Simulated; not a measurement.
# Yb2Ag4, PBE +U: a self-consistent calculation at fixed positions

Program: an electronic-structure code (development build), plane waves with its own PAW datasets. The cell matches entry 1509727 of the Crystallography Open Database, at 1.020 times its volume per atom.

## Input

Lengths are in Å, energies in eV and positions fractional. Keys for the starting density, mixing and convergence are left out.

```yaml
crystal:
  lattice:
    - [-2.34654516, 3.62876628, 4.11840566]
    - [2.34654516, -3.62876628, 4.11840566]
    - [2.34654516, 3.62876628, -4.11840566]
  atoms:
    - { symbol: Yb, position: [0.79, 0.54, 0.25], spin: 1.0 }
    - { symbol: Yb, position: [0.21, 0.46, 0.75], spin: -1.0 }
    - { symbol: Ag, position: [0.23, 0.17, 0.06], spin: 0.0 }
    - { symbol: Ag, position: [0.61, 0.17, 0.44], spin: 0.0 }
    - { symbol: Ag, position: [0.77, 0.83, 0.94], spin: 0.0 }
    - { symbol: Ag, position: [0.39, 0.83, 0.56], spin: 0.0 }
kpoints:
  mp_grid: { grid: [4, 5, 5], shift: [0.5, 0.5, 0.5] }
magnetization:
  spin_polarized: true
scf:
  occupations: { method: gaussian, width: 0.0128 }
  lower_state_search: "off"
hamiltonian:
  pseudopotentials: { kind: paw }
  xc: pbe
  hubbard:
    projectors: all-electron-ortho-atomic
    sites: [{ species: Yb, l: f, u_eff: 7.5 }]
basis:
  ecutwfc: 420
```

## Result

- Free energy: -57953.1079 eV per cell, -9658.8513 eV per atom (its zero depends on the PAW datasets)
- Energy extrapolated to zero smearing: -57953.1078 eV per cell
- Valence electrons: 124
- k-points at the start of the run: 50
- Spin: collinear, with every site's spin moment under 0.01 μB

Electrons near each atom are the smooth valence density's integral over a sphere (radii in Å: Yb 1.40, Ag 1.40). The spheres may overlap, only waves up to 11 Å⁻¹ are summed, and the values aren't ionic charges.

| Atom | Electrons |
|---|---|
| Yb 1 | 22.06 |
| Yb 2 | 22.06 |
| Ag 3 | 18.12 |
| Ag 4 | 18.12 |
| Ag 5 | 18.12 |
| Ag 6 | 18.12 |

Long-wave Fourier components of the smooth valence density, as its integral over the cell times exp(-iG·r), in electrons:

| h k l | d, Å | Re | Im |
|---|---|---|---|
| 0 1 -1 | 5.445 | 11.1 | 0.00 |
| 1 0 0 | 5.445 | -11.1 | 0.00 |
| 1 1 -1 | 4.118 | 1.19 | 0.00 |
| 0 1 0 | 4.078 | -7.97 | 0.00 |
| 1 0 -1 | 4.078 | -7.96 | 0.00 |
| 1 -1 1 | 3.629 | 5.14 | 0.00 |
| 0 2 -1 | 2.847 | 30.5 | 0.00 |
| 1 1 0 | 2.847 | -30.5 | 0.00 |
| 1 1 -2 | 2.847 | 30.5 | 0.00 |
| 2 0 -1 | 2.847 | -30.5 | 0.00 |
| 0 2 -2 | 2.723 | -45.6 | 0.00 |
| 2 0 0 | 2.723 | -45.6 | 0.00 |
| 0 1 -2 | 2.711 | 46.5 | 0.00 |
| 1 0 1 | 2.711 | 46.5 | 0.00 |

This state isn't known to be the ground state.
